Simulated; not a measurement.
# ReO6Ba2Hf, PBE: a self-consistent calculation at fixed positions

Program: an electronic-structure code (development build), plane waves with its own PAW datasets. The cell is a known structure type with other elements put in, then strained and with its atoms displaced. It was generated, and needn't be a real material.

## Input

Lengths are in Å, energies in eV and positions fractional. Keys for the starting density, mixing and convergence are left out.

```yaml
crystal:
  lattice:
    - [0.011354, 4.218532, 4.204167]
    - [4.167338, 0.024373, 4.191149]
    - [4.185233, 4.223408, 0.006478]
  atoms:
    - { symbol: Re, position: [0.998639, 0.965313, 0.984403] }
    - { symbol: O, position: [0.769796, 0.189341, 0.239138] }
    - { symbol: O, position: [0.215536, 0.809737, 0.217676] }
    - { symbol: O, position: [0.240624, 0.747402, 0.781064] }
    - { symbol: O, position: [0.752492, 0.218622, 0.779739] }
    - { symbol: O, position: [0.235764, 0.271741, 0.791274] }
    - { symbol: O, position: [0.748237, 0.794907, 0.223182] }
    - { symbol: Ba, position: [0.281478, 0.237238, 0.222383] }
    - { symbol: Ba, position: [0.738347, 0.704686, 0.783634] }
    - { symbol: Hf, position: [0.531992, 0.501789, 0.480525] }
kpoints:
  mp_grid: { grid: [4, 4, 4], shift: [0.5, 0.0, 0.5] }
magnetization:
  spin_polarized: false
scf:
  occupations: { method: fermi_dirac }
  lower_state_search: "off"
hamiltonian:
  pseudopotentials: { kind: paw }
  xc: pbe
basis:
  ecutwfc: 420
```

## Result

- Free energy: -41900.5656 eV per cell, -4190.0566 eV per atom (its zero depends on the PAW datasets)
- Energy extrapolated to zero smearing: -41900.4765 eV per cell
- Valence electrons: 97
- k-points at the start of the run: 32
- Spin: not polarised

Electrons near each atom are the smooth valence density's integral over a sphere (radii in Å: Re 1.40, O 0.95, Ba 1.40, Hf 1.40). The spheres may overlap, only waves up to 11 Å⁻¹ are summed, and the values aren't ionic charges.

| Atom | Electrons |
|---|---|
| Re 1 | 15.02 |
| O 2 | 5.68 |
| O 3 | 5.68 |
| O 4 | 5.84 |
| O 5 | 5.75 |
| O 6 | 5.62 |
| O 7 | 5.85 |
| Ba 8 | 7.43 |
| Ba 9 | 7.40 |
| Hf 10 | 23.93 |

Long-wave Fourier components of the smooth valence density, as its integral over the cell times exp(-iG·r), in electrons:

| h k l | d, Å | Re | Im |
|---|---|---|---|
| 1 1 1 | 4.856 | -8.60 | 5.90 |
| 0 0 1 | 4.846 | -1.81 | -1.76 |
| 1 0 0 | 4.838 | -8.79 | 4.55 |
| 0 1 0 | 4.818 | -5.96 | 2.24 |
| 1 0 1 | 4.209 | 30.9 | -1.65 |
| 1 1 0 | 4.194 | 30.0 | 0.28 |
| 0 1 1 | 4.170 | 30.3 | -1.08 |
| 2 1 1 | 2.978 | 21.9 | -1.10 |
| 1 1 2 | 2.973 | 22.2 | 1.69 |
| 0 1 -1 | 2.964 | 23.4 | 4.46 |
| 1 0 -1 | 2.960 | 22.1 | -6.76 |
| 1 2 1 | 2.955 | 22.8 | 4.81 |
| 1 -1 0 | 2.952 | 23.3 | -3.80 |
| 2 1 2 | 2.543 | -11.7 | 5.55 |

This state isn't known to be the ground state.
